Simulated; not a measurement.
# Hg2P8, r2SCAN: a self-consistent calculation at fixed positions

Program: an electronic-structure code (development build), plane waves with its own PAW datasets. The cell is a known structure type with other elements put in, then strained and with its atoms displaced. It was generated, and needn't be a real material.

## Input

Lengths are in Å, energies in eV and positions fractional. Keys for the starting density, mixing and convergence are left out.

```yaml
crystal:
  lattice:
    - [5.246609, 0.000795, -0.030319]
    - [0.000783, 5.174841, 0.01828]
    - [1.211248, 0.026802, 7.452983]
  atoms:
    - { symbol: Hg, position: [0.003992, 0.002325, 0.000254] }
    - { symbol: Hg, position: [0.997933, 0.49904, 0.502686] }
    - { symbol: P, position: [0.255679, 0.298341, 0.750014] }
    - { symbol: P, position: [0.73251, 0.796328, 0.74964] }
    - { symbol: P, position: [0.738416, 0.706408, 0.249943] }
    - { symbol: P, position: [0.257843, 0.21043, 0.2534] }
    - { symbol: P, position: [0.390283, 0.894466, 0.397084] }
    - { symbol: P, position: [0.611578, 0.404119, 0.093423] }
    - { symbol: P, position: [0.595839, 0.096937, 0.593893] }
    - { symbol: P, position: [0.400742, 0.58993, 0.896083] }
kpoints:
  mp_grid: { grid: [4, 4, 3], shift: [0.0, 0.0, 0.0] }
magnetization:
  spin_polarized: false
scf:
  occupations: { method: tetrahedron }
  lower_state_search: "off"
hamiltonian:
  pseudopotentials: { kind: paw }
  xc: r2scan
basis:
  ecutwfc: 500
```

## Result

- Free energy: -33728.2769 eV per cell, -3372.8277 eV per atom (its zero depends on the PAW datasets)
- Valence electrons: 80
- k-points at the start of the run: 26
- Spin: not polarised

Electrons near each atom are the smooth valence density's integral over a sphere (radii in Å: Hg 1.40, P 1.39). The spheres may overlap, only waves up to 11 Å⁻¹ are summed, and the values aren't ionic charges.

| Atom | Electrons |
|---|---|
| Hg 1 | 18.59 |
| Hg 2 | 18.61 |
| P 3 | 4.81 |
| P 4 | 4.78 |
| P 5 | 4.76 |
| P 6 | 4.72 |
| P 7 | 4.86 |
| P 8 | 4.83 |
| P 9 | 4.83 |
| P 10 | 4.96 |

Long-wave Fourier components of the smooth valence density, as its integral over the cell times exp(-iG·r), in electrons:

| h k l | d, Å | Re | Im |
|---|---|---|---|
| 0 0 1 | 7.460 | -0.10 | 0.31 |
| 1 0 0 | 5.184 | 21.6 | -0.25 |
| 0 1 0 | 5.175 | -0.34 | -0.30 |
| 1 0 1 | 4.604 | 0.12 | -0.25 |
| 0 1 1 | 4.266 | 23.5 | -0.74 |
| 0 1 -1 | 4.238 | 23.3 | 0.22 |
| 1 0 -1 | 3.978 | 0.02 | -0.22 |
| 0 0 2 | 3.730 | 22.2 | -0.23 |
| 1 -1 0 | 3.664 | 6.08 | -0.01 |
| 1 1 0 | 3.661 | -6.00 | -1.09 |
| 1 1 1 | 3.446 | 27.4 | -0.66 |
| 1 -1 1 | 3.433 | 27.3 | -0.19 |
| 1 0 2 | 3.277 | 30.1 | -0.50 |
| 1 -1 -1 | 3.161 | 34.6 | 0.01 |

This state isn't known to be the ground state.
